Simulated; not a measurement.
# Ho3CeSb2, r2SCAN: a self-consistent calculation at fixed positions

Program: an electronic-structure code (development build), plane waves with its own PAW datasets. The cell is a known structure type with other elements put in, at an estimated volume. It was generated, and needn't be a real material.

## Input

Lengths are in Å, energies in eV and positions fractional. Keys for the starting density, mixing and convergence are left out.

```yaml
crystal:
  lattice:
    - [2.519828, 4.364467, 0.0]
    - [-2.519828, 4.364467, 0.0]
    - [0.0, 0.0, 8.05397]
  atoms:
    - { symbol: Ho, position: [0.3333, 0.3334, 0.647] }
    - { symbol: Ho, position: [0.6667, 0.6666, 0.353] }
    - { symbol: Ho, position: [0.0, 0.0, 0.5] }
    - { symbol: Ce, position: [0.0, 0.0, 0.0] }
    - { symbol: Sb, position: [0.3333, 0.3334, 0.25328] }
    - { symbol: Sb, position: [0.6667, 0.6666, 0.74672] }
kpoints:
  mp_grid: { grid: [4, 4, 3], shift: [0.0, 0.0, 0.5] }
magnetization:
  spin_polarized: false
scf:
  occupations: { method: fermi_dirac }
hamiltonian:
  pseudopotentials: { kind: paw }
  xc: r2scan
basis:
  ecutwfc: 500
```

## Result

- Free energy: -53575.7824 eV per cell, -8929.2971 eV per atom (its zero depends on the PAW datasets)
- Energy extrapolated to zero smearing: -53575.1243 eV per cell
- Valence electrons: 105
- k-points at the start of the run: 26 (the crystal's symmetry wasn't imposed)
- Spin: not polarised

Electrons near each atom are the smooth valence density's integral over a sphere (radii in Å: Ho 1.40, Ce 1.40, Sb 1.40). The spheres may overlap, only waves up to 11 Å⁻¹ are summed, and the values aren't ionic charges.

| Atom | Electrons |
|---|---|
| Ho 1 | 19.09 |
| Ho 2 | 19.09 |
| Ho 3 | 19.08 |
| Ce 4 | 9.20 |
| Sb 5 | 13.26 |
| Sb 6 | 13.26 |

Long-wave Fourier components of the smooth valence density, as its integral over the cell times exp(-iG·r), in electrons:

| h k l | d, Å | Re | Im |
|---|---|---|---|
| 0 0 1 | 8.054 | -33.3 | 0.00 |
| 0 1 0 | 4.364 | -4.26 | 0.00 |
| 1 0 0 | 4.364 | -4.22 | 0.00 |
| 1 1 0 | 4.364 | -4.22 | 0.00 |
| 0 0 2 | 4.027 | -7.89 | 0.00 |
| 0 1 1 | 3.837 | 3.53 | 0.00 |
| 0 1 -1 | 3.837 | -2.71 | 0.00 |
| 1 0 1 | 3.837 | 3.52 | 0.00 |
| 1 0 -1 | 3.837 | -2.72 | 0.00 |
| 1 1 1 | 3.837 | -2.72 | 0.00 |
| 1 1 -1 | 3.837 | 3.52 | 0.00 |
| 0 1 2 | 2.960 | 8.45 | 0.00 |
| 0 1 -2 | 2.960 | 52.0 | 0.00 |
| 1 0 2 | 2.960 | 8.43 | 0.00 |

This state isn't known to be the ground state.
